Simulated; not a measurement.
# Rb2Na3, PBE: a self-consistent calculation at fixed positions

Program: an electronic-structure code (development build), plane waves with its own PAW datasets. The system is an isolated atom, molecule or cluster in a periodic box.

## Input

Lengths are in Å, energies in eV and positions fractional. Keys for the starting density, mixing and convergence are left out.

```yaml
crystal:
  lattice:
    - [19.121436, 0.0, 0.0]
    - [0.0, 19.121436, 0.0]
    - [0.0, 0.0, 19.121436]
  atoms:
    - { symbol: Rb, position: [0.5, 0.5, 0.5] }
    - { symbol: Na, position: [0.606437644, 0.606437644, 0.393562356] }
    - { symbol: Na, position: [0.606437644, 0.393562356, 0.606437644] }
    - { symbol: Rb, position: [0.5, 0.5, 0.287124712] }
    - { symbol: Na, position: [0.393562356, 0.606437644, 0.606437644] }
kpoints:
  mp_grid: { grid: [1, 1, 1], shift: [0.0, 0.0, 0.0] }
magnetization:
  spin_polarized: false
scf:
  occupations: { method: cold, width: 0.0314 }
  lower_state_search: "off"
hamiltonian:
  pseudopotentials: { kind: paw }
  xc: pbe
total_charge: -1
basis:
  ecutwfc: 420
```

## Result

- Free energy: -10992.2394 eV per cell, -2198.4479 eV per atom (its zero depends on the PAW datasets)
- Energy extrapolated to zero smearing: -10992.2375 eV per cell
- Valence electrons: 46
- k-points at the start of the run: 1
- Spin: not polarised

Electrons near each atom are the smooth valence density's integral over a sphere (radii in Å: Rb 1.40, Na 1.40). The spheres may overlap, only waves up to 11 Å⁻¹ are summed, and the values aren't ionic charges.

| Atom | Electrons |
|---|---|
| Rb 1 | 7.44 |
| Na 2 | 8.23 |
| Na 3 | 8.22 |
| Rb 4 | 7.43 |
| Na 5 | 8.22 |

Long-wave Fourier components of the smooth valence density, as its integral over the cell times exp(-iG·r), in electrons:

| h k l | d, Å | Re | Im |
|---|---|---|---|
| 0 0 1 | 19.121 | -32.3 | -2.72 |
| 0 1 0 | 19.121 | -39.0 | 5.61 |
| 1 0 0 | 19.121 | -39.0 | 5.61 |
| 0 1 1 | 13.521 | 30.5 | -0.46 |
| 0 1 -1 | 13.521 | 23.5 | -8.12 |
| 1 0 1 | 13.521 | 30.5 | -0.46 |
| 1 0 -1 | 13.521 | 23.5 | -8.12 |
| 1 1 0 | 13.521 | 37.1 | -8.71 |
| 1 -1 0 | 13.521 | 29.9 | 0.00 |
| 1 1 1 | 11.040 | -31.2 | 8.38 |
| 1 1 -1 | 11.040 | -20.4 | 4.96 |
| 1 -1 1 | 11.040 | -20.1 | -11.0 |
| 1 -1 -1 | 11.040 | -20.1 | 11.0 |
| 0 0 2 | 9.561 | 6.86 | -5.00 |

This state isn't known to be the ground state.
